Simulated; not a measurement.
# BrTlSe4Al2, PBE: a self-consistent calculation at fixed positions

Program: an electronic-structure code (development build), plane waves with its own PAW datasets. The cell is a crystal's, with a point defect. It was generated, and needn't be a real material.

## Input

Lengths are in Å, energies in eV and positions fractional. Keys for the starting density, mixing and convergence are left out.

```yaml
crystal:
  lattice:
    - [-0.073689, -0.03005, 6.472288]
    - [4.143601, -4.166621, 3.208094]
    - [4.187079, 4.13641, -3.302824]
  atoms:
    - { symbol: Br, position: [0.211059, 0.02241, 0.976391] }
    - { symbol: Tl, position: [0.747691, 0.001855, 0.021418] }
    - { symbol: Se, position: [0.627269, 0.495496, 0.792926] }
    - { symbol: Se, position: [0.181504, 0.159923, 0.497661] }
    - { symbol: Se, position: [0.335234, 0.506167, 0.170631] }
    - { symbol: Se, position: [0.831927, 0.832893, 0.478529] }
    - { symbol: Al, position: [0.730908, 0.508892, 0.494252] }
    - { symbol: Al, position: [0.269906, 0.481714, 0.502225] }
kpoints:
  mp_grid: { grid: [4, 3, 3], shift: [0.0, 0.0, 0.5] }
magnetization:
  spin_polarized: false
scf:
  occupations: { method: fermi_dirac }
  lower_state_search: "off"
hamiltonian:
  pseudopotentials: { kind: paw }
  xc: pbe
basis:
  ecutwfc: 420
```

## Result

- Free energy: -37182.0600 eV per cell, -4647.7575 eV per atom (its zero depends on the PAW datasets)
- Energy extrapolated to zero smearing: -37181.9473 eV per cell
- Valence electrons: 90
- k-points at the start of the run: 19
- Spin: not polarised

Electrons near each atom are the smooth valence density's integral over a sphere (radii in Å: Br 1.40, Tl 1.40, Se 1.40, Al 1.40). The spheres may overlap, only waves up to 11 Å⁻¹ are summed, and the values aren't ionic charges.

| Atom | Electrons |
|---|---|
| Br 1 | 5.86 |
| Tl 2 | 11.12 |
| Se 3 | 15.12 |
| Se 4 | 14.88 |
| Se 5 | 14.98 |
| Se 6 | 14.86 |
| Al 7 | 1.99 |
| Al 8 | 2.27 |

Long-wave Fourier components of the smooth valence density, as its integral over the cell times exp(-iG·r), in electrons:

| h k l | d, Å | Re | Im |
|---|---|---|---|
| 0 1 0 | 5.891 | -1.28 | -0.53 |
| 0 0 1 | 5.848 | -5.37 | -1.56 |
| 1 0 -1 | 5.167 | -0.54 | 6.55 |
| 1 1 -1 | 5.120 | -1.86 | 3.55 |
| 1 0 0 | 5.074 | -3.46 | 2.52 |
| 1 1 0 | 5.054 | 3.54 | 7.17 |
| 0 1 1 | 4.164 | -4.93 | -3.30 |
| 0 1 -1 | 4.136 | -9.41 | 1.89 |
| 1 -1 -1 | 3.255 | -35.6 | 7.30 |
| 1 0 -2 | 3.252 | 32.7 | -1.08 |
| 2 1 -1 | 3.235 | 33.4 | -2.26 |
| 1 1 -2 | 3.234 | -34.7 | 8.28 |
| 1 -1 0 | 3.225 | 37.1 | 4.63 |
| 1 2 -1 | 3.220 | 31.3 | 2.56 |

This state isn't known to be the ground state.
